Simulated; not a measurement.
# Cd6Dy2, r2SCAN: a self-consistent calculation at fixed positions

Program: an electronic-structure code (development build), plane waves with its own PAW datasets. The cell is a known structure type with other elements put in, at an estimated volume. It was generated, and needn't be a real material.

## Input

Lengths are in Å, energies in eV and positions fractional. Keys for the starting density, mixing and convergence are left out.

```yaml
crystal:
  lattice:
    - [3.61166246, 5.31986714, 0.0]
    - [3.61166246, -5.31986714, 0.0]
    - [0.0, 0.0, -4.82667837]
  atoms:
    - { symbol: Cd, position: [0.3079, 0.1179, 0.75] }
    - { symbol: Cd, position: [0.6921, 0.8821, 0.25] }
    - { symbol: Cd, position: [0.1179, 0.3079, 0.25] }
    - { symbol: Cd, position: [0.8821, 0.6921, 0.75] }
    - { symbol: Dy, position: [0.3679, 0.6321, 0.75], spin: 5.0 }
    - { symbol: Dy, position: [0.6321, 0.3679, 0.25], spin: 5.0 }
    - { symbol: Cd, position: [0.8249, 0.1751, 0.75] }
    - { symbol: Cd, position: [0.1751, 0.8249, 0.25] }
kpoints:
  mp_grid: { grid: [3, 3, 4], shift: [0.0, 0.0, 0.5] }
magnetization:
  spin_polarized: true
scf:
  occupations: { method: fermi_dirac, width: 0.0837 }
hamiltonian:
  pseudopotentials: { kind: paw }
  xc: r2scan
basis:
  ecutwfc: 500
```

## Result

- Free energy: -70847.9779 eV per cell, -8855.9972 eV per atom (its zero depends on the PAW datasets)
- Energy extrapolated to zero smearing: -70847.8844 eV per cell
- Valence electrons: 160
- k-points at the start of the run: 18 (the crystal's symmetry wasn't imposed)
- Spin: collinear
- Total spin moment of the cell: about 9.8 μB

Electrons near each atom are the smooth valence density's integral over a sphere (radii in Å: Cd 1.40, Dy 1.40). The spheres may overlap, only waves up to 11 Å⁻¹ are summed, and the values aren't ionic charges. The spin moments are the program's own, from other spheres that don't overlap.

| Atom | Electrons | Spin moment, μB |
|---|---|---|
| Cd 1 | 18.82 | 0.01 |
| Cd 2 | 18.82 | 0.01 |
| Cd 3 | 18.82 | 0.01 |
| Cd 4 | 18.82 | 0.01 |
| Dy 5 | 17.76 | 4.78 |
| Dy 6 | 17.76 | 4.78 |
| Cd 7 | 18.80 | 0.01 |
| Cd 8 | 18.80 | 0.01 |

Long-wave Fourier components of the smooth valence density, as its integral over the cell times exp(-iG·r), in electrons:

| h k l | d, Å | Re | Im |
|---|---|---|---|
| 1 0 0 | 5.976 | 6.45 | 0.00 |
| 0 1 0 | 5.976 | 6.45 | 0.00 |
| 1 -1 0 | 5.320 | 2.13 | 0.00 |
| 1 0 1 | 3.755 | 1.89 | 0.00 |
| 1 0 -1 | 3.755 | -1.89 | 0.00 |
| 0 1 1 | 3.755 | -1.89 | 0.00 |
| 0 1 -1 | 3.755 | 1.89 | 0.00 |
| 1 1 0 | 3.612 | 4.51 | 0.00 |
| 1 -1 1 | 3.575 | 3.62 | 0.00 |
| 1 -1 -1 | 3.575 | -3.62 | 0.00 |
| 2 -1 0 | 3.183 | -9.82 | 0.00 |
| 1 -2 0 | 3.183 | -9.82 | 0.00 |
| 2 0 0 | 2.988 | -35.8 | -0.01 |
| 0 2 0 | 2.988 | -35.8 | -0.01 |

This state isn't known to be the ground state. An open f shell has many self-consistent states, and a run often ends in a higher one.
